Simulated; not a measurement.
# WF, r2SCAN: a self-consistent calculation at fixed positions

Program: an electronic-structure code (development build), plane waves with its own PAW datasets. The cell is a crystal's, with a point defect. It was generated, and needn't be a real material.

## Input

Lengths are in Å, energies in eV and positions fractional. Keys for the starting density, mixing and convergence are left out.

```yaml
crystal:
  lattice:
    - [-3.022822, 0.001002, 3.002639]
    - [1.49767, -1.498096, 1.487078]
    - [1.487082, 1.477922, 1.477492]
  atoms:
    - { symbol: W, position: [0.991651, 0.024433, 0.930236] }
    - { symbol: F, position: [0.503279, 0.52762, 0.441374] }
kpoints:
  mp_grid: { grid: [4, 7, 7], shift: [0.0, 0.5, 0.0] }
magnetization:
  spin_polarized: false
scf:
  occupations: { method: fermi_dirac }
  lower_state_search: "off"
hamiltonian:
  pseudopotentials: { kind: paw }
  xc: r2scan
basis:
  ecutwfc: 500
```

## Result

- Free energy: -11203.9809 eV per cell, -5601.9904 eV per atom (its zero depends on the PAW datasets)
- Energy extrapolated to zero smearing: -11203.9551 eV per cell
- Valence electrons: 21
- k-points at the start of the run: 99
- Spin: not polarised

Electrons near each atom are the smooth valence density's integral over a sphere (radii in Å: W 1.40, F 0.96). The spheres may overlap, only waves up to 11 Å⁻¹ are summed, and the values aren't ionic charges.

| Atom | Electrons |
|---|---|
| W 1 | 12.52 |
| F 2 | 6.66 |

Long-wave Fourier components of the smooth valence density, as its integral over the cell times exp(-iG·r), in electrons:

| h k l | d, Å | Re | Im |
|---|---|---|---|
| 1 0 0 | 4.261 | 3.77 | 0.64 |
| 0 1 0 | 2.441 | 0.62 | 0.00 |
| 0 0 1 | 2.418 | 0.37 | 0.54 |
| 2 0 0 | 2.130 | 9.21 | 0.32 |
| 1 -1 0 | 2.122 | 8.50 | 1.56 |
| 1 1 0 | 2.114 | 8.50 | -1.25 |
| 1 0 -1 | 2.107 | 7.91 | -3.21 |
| 0 1 1 | 2.103 | 7.89 | 1.92 |
| 1 0 1 | 2.100 | 7.74 | 3.47 |
| 1 -1 -1 | 1.891 | -0.37 | 0.04 |
| 1 1 1 | 1.881 | -0.51 | 0.47 |
| 2 -1 0 | 1.608 | -0.60 | 0.23 |
| 2 1 0 | 1.601 | -0.49 | 0.52 |
| 2 0 -1 | 1.601 | -0.45 | 0.40 |

This state isn't known to be the ground state.
